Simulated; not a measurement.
# Hg3Sr3O6, PBE: a self-consistent calculation at fixed positions

Program: an electronic-structure code (development build), plane waves with its own PAW datasets. The cell is strained, with displaced atoms. It was generated, and needn't be a real material.

## Input

Lengths are in Å, energies in eV and positions fractional. Keys for the starting density, mixing and convergence are left out.

```yaml
crystal:
  lattice:
    - [3.843933, -0.028023, -0.028844]
    - [-1.946235, 3.312715, 0.052638]
    - [-0.142901, 0.218629, 19.237834]
  atoms:
    - { symbol: Hg, position: [0.424173, 0.024443, 0.671806] }
    - { symbol: Hg, position: [0.009711, 0.451542, 0.347636] }
    - { symbol: Hg, position: [0.677984, 0.661383, 0.999776] }
    - { symbol: Sr, position: [0.396798, 0.99629, 0.157604] }
    - { symbol: Sr, position: [0.973463, 0.365162, 0.836381] }
    - { symbol: Sr, position: [0.651246, 0.652727, 0.492238] }
    - { symbol: O, position: [0.671108, 0.624873, 0.1089] }
    - { symbol: O, position: [0.422934, 0.044996, 0.762938] }
    - { symbol: O, position: [0.96668, 0.308543, 0.448037] }
    - { symbol: O, position: [0.656126, 0.62877, 0.884889] }
    - { symbol: O, position: [0.973095, 0.397199, 0.233758] }
    - { symbol: O, position: [0.398858, 0.994389, 0.564585] }
kpoints:
  mp_grid: { grid: [5, 6, 1], shift: [0.5, 0.5, 0.5] }
magnetization:
  spin_polarized: false
scf:
  occupations: { method: fermi_dirac }
  lower_state_search: "off"
hamiltonian:
  pseudopotentials: { kind: paw }
  xc: pbe
basis:
  ecutwfc: 420
```

## Result

- Free energy: -55479.9938 eV per cell, -4623.3328 eV per atom (its zero depends on the PAW datasets)
- Energy extrapolated to zero smearing: -55479.9579 eV per cell
- Valence electrons: 126
- k-points at the start of the run: 15
- Spin: not polarised

Electrons near each atom are the smooth valence density's integral over a sphere (radii in Å: Hg 1.40, Sr 1.40, O 0.95). The spheres may overlap, only waves up to 11 Å⁻¹ are summed, and the values aren't ionic charges.

| Atom | Electrons |
|---|---|
| Hg 1 | 19.14 |
| Hg 2 | 18.64 |
| Hg 3 | 18.54 |
| Sr 4 | 8.20 |
| Sr 5 | 8.25 |
| Sr 6 | 8.20 |
| O 7 | 5.61 |
| O 8 | 5.82 |
| O 9 | 5.68 |
| O 10 | 5.59 |
| O 11 | 5.51 |
| O 12 | 5.57 |

Long-wave Fourier components of the smooth valence density, as the integral over the cell of the density times exp(-iG·r), in electrons:

| h k l | d, Å | Re | Im |
|---|---|---|---|
| 0 0 1 | 19.232 | -1.28 | 1.66 |
| 0 0 2 | 9.616 | 2.21 | 1.77 |
| 0 0 3 | 6.411 | 14.0 | -8.06 |
| 0 0 4 | 4.808 | -3.33 | 4.83 |
| 0 0 5 | 3.846 | 0.01 | 1.01 |
| 1 -1 0 | 3.342 | -18.1 | -6.26 |
| 1 -1 -1 | 3.306 | 15.5 | -4.34 |
| 1 0 0 | 3.300 | -10.1 | 12.0 |
| 0 1 0 | 3.298 | -10.7 | 4.15 |
| 1 -1 1 | 3.279 | 41.3 | -2.69 |
| 0 1 1 | 3.263 | -10.7 | 42.8 |
| 1 0 -1 | 3.253 | -15.0 | 43.0 |
| 1 0 1 | 3.252 | -3.00 | -7.88 |
| 0 1 -1 | 3.238 | -8.69 | -8.25 |

This state isn't known to be the ground state.
